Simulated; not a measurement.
# Mg2Al2O2C2, Hartree-Fock: a self-consistent calculation at fixed positions

Program: an electronic-structure code (development build), plane waves with its own PAW datasets. The cell is a known structure type with other elements put in, at an estimated volume. It was generated, and needn't be a real material.

## Input

Lengths are in Å, energies in eV and positions fractional. Keys for the starting density, mixing and convergence are left out.

```yaml
crystal:
  lattice:
    - [1.566822, 2.71381, 0.0]
    - [-1.566822, 2.71381, 0.0]
    - [0.0, -1.809206, 9.649873]
  atoms:
    - { symbol: Mg, position: [0.0, 0.0, 0.0] }
    - { symbol: Mg, position: [0.5, 0.5, 0.5] }
    - { symbol: Al, position: [0.73919, 0.73919, 0.21757] }
    - { symbol: Al, position: [0.26081, 0.26081, 0.78243] }
    - { symbol: O, position: [0.19972, 0.19972, 0.59916] }
    - { symbol: O, position: [0.80028, 0.80028, 0.40084] }
    - { symbol: C, position: [0.61816, 0.61816, 0.85448] }
    - { symbol: C, position: [0.38184, 0.38184, 0.14552] }
kpoints:
  mp_grid: { grid: [5, 5, 1], shift: [0, 0, 0] }
magnetization:
  spin_polarized: false
scf:
  occupations: { method: fermi_dirac }
hamiltonian:
  pseudopotentials: { kind: paw }
  xc: hf
basis:
  ecutwfc: 420
```

## Result

The hybrid ran on the mesh above. Its free energy and density were then corrected to a 7×7×2 mesh, by adding the change that a PBE run showed between the two meshes.

- Free energy: -6491.0789 eV per cell, -811.3849 eV per atom (its zero depends on the PAW datasets)
- Valence electrons: 46
- k-points at the start of the run: 9
- Spin: not polarised

Electrons near each atom are the smooth valence density's integral over a sphere (radii in Å: Mg 1.40, Al 1.40, O 0.95, C 1.06). The spheres may overlap, only waves up to 11 Å⁻¹ are summed, and the values aren't ionic charges.

| Atom | Electrons |
|---|---|
| Mg 1 | 9.55 |
| Mg 2 | 9.86 |
| Al 3 | 3.66 |
| Al 4 | 3.66 |
| O 5 | 5.92 |
| O 6 | 5.92 |
| C 7 | 4.03 |
| C 8 | 4.03 |

Long-wave Fourier components of the smooth valence density, as its integral over the cell times exp(-iG·r), in electrons:

| h k l | d, Å | Re | Im |
|---|---|---|---|
| 0 0 1 | 9.650 | -3.96 | 0.00 |
| 0 0 2 | 4.825 | 16.0 | 0.00 |
| 0 0 3 | 3.217 | -3.17 | 0.00 |
| 1 0 0 | 2.702 | -0.54 | 0.00 |
| 1 1 -1 | 2.702 | -0.56 | 0.00 |
| 0 1 0 | 2.702 | -0.54 | 0.00 |
| 1 0 -1 | 2.667 | 6.36 | 0.00 |
| 1 1 0 | 2.667 | 6.36 | 0.00 |
| 0 1 -1 | 2.667 | 6.36 | 0.00 |
| 0 1 1 | 2.541 | 12.3 | 0.00 |
| 1 0 1 | 2.541 | 12.3 | 0.00 |
| 1 1 -2 | 2.541 | 12.2 | 0.00 |
| 1 1 1 | 2.457 | 11.0 | 0.00 |
| 1 0 -2 | 2.457 | 11.0 | 0.00 |

This state isn't known to be the ground state.
